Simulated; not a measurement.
# Ge2Mn6C2, a composed functional: a self-consistent calculation at fixed positions

Program: an electronic-structure code (development build), plane waves with its own PAW datasets. The cell is a slab in vacuum. It was generated, and needn't be a real material.

## Input

Lengths are in Å, energies in eV and positions fractional. Keys for the starting density, mixing and convergence are left out.

```yaml
crystal:
  lattice:
    - [5.538816, 0.0, 0.0]
    - [2.667622, 4.9603, 0.0]
    - [0.0, 0.0, 17.272566]
  atoms:
    - { symbol: Ge, position: [0.03328, 0.003366, 0.169481] }
    - { symbol: Ge, position: [0.717359, 0.670218, 0.039077] }
    - { symbol: Mn, position: [0.996361, 0.455158, 0.166928] }
    - { symbol: Mn, position: [0.249216, 0.192953, 0.024794] }
    - { symbol: Mn, position: [0.747096, 0.211409, 0.045504] }
    - { symbol: Mn, position: [0.457903, 0.51237, 0.173114] }
    - { symbol: C, position: [0.712846, 0.650925, 0.238261] }
    - { symbol: C, position: [0.398705, 0.345716, 0.103625] }
    - { symbol: Mn, position: [0.224899, 0.669371, 0.040726] }
    - { symbol: Mn, position: [0.561145, 0.979035, 0.171744] }
kpoints:
  mp_grid: { grid: [4, 4, 1], shift: [0.5, 0.5, 0.0] }
magnetization:
  spin_polarized: false
scf:
  occupations: { method: fermi_dirac }
  lower_state_search: "off"
hamiltonian:
  pseudopotentials: { kind: paw }
  xc: { exchange: b88, correlation: lda }
basis:
  ecutwfc: 420
```

## Result

- Free energy: -32778.5131 eV per cell, -3277.8513 eV per atom (its zero depends on the PAW datasets)
- Energy extrapolated to zero smearing: -32778.1237 eV per cell
- Valence electrons: 126
- k-points at the start of the run: 8
- Spin: not polarised

Electrons near each atom are the smooth valence density's integral over a sphere (radii in Å: Ge 1.40, Mn 1.40, C 1.06). The spheres may overlap, only waves up to 11 Å⁻¹ are summed, and the values aren't ionic charges.

| Atom | Electrons |
|---|---|
| Ge 1 | 12.88 |
| Ge 2 | 12.86 |
| Mn 3 | 14.72 |
| Mn 4 | 14.34 |
| Mn 5 | 14.53 |
| Mn 6 | 15.14 |
| C 7 | 3.59 |
| C 8 | 4.36 |
| Mn 9 | 14.50 |
| Mn 10 | 14.50 |

Long-wave Fourier components of the smooth valence density, as its integral over the cell times exp(-iG·r), in electrons:

| h k l | d, Å | Re | Im |
|---|---|---|---|
| 0 0 1 | 17.273 | 87.8 | -70.9 |
| 0 0 2 | 8.636 | 16.7 | -76.4 |
| 0 0 3 | 5.758 | -14.8 | -30.2 |
| 0 1 0 | 4.960 | -8.75 | -4.00 |
| 1 0 0 | 4.878 | -3.79 | -0.42 |
| 1 1 0 | 4.794 | -1.30 | -1.24 |
| 0 1 1 | 4.768 | -6.05 | -0.62 |
| 0 1 -1 | 4.768 | -6.17 | -10.2 |
| 1 0 1 | 4.694 | 0.53 | -0.34 |
| 1 0 -1 | 4.694 | -4.64 | -5.49 |
| 1 1 1 | 4.619 | -0.55 | 1.21 |
| 1 1 -1 | 4.619 | 1.28 | 0.11 |
| 0 0 4 | 4.318 | 7.73 | 4.47 |
| 0 1 2 | 4.301 | -5.26 | -0.55 |

This state isn't known to be the ground state.
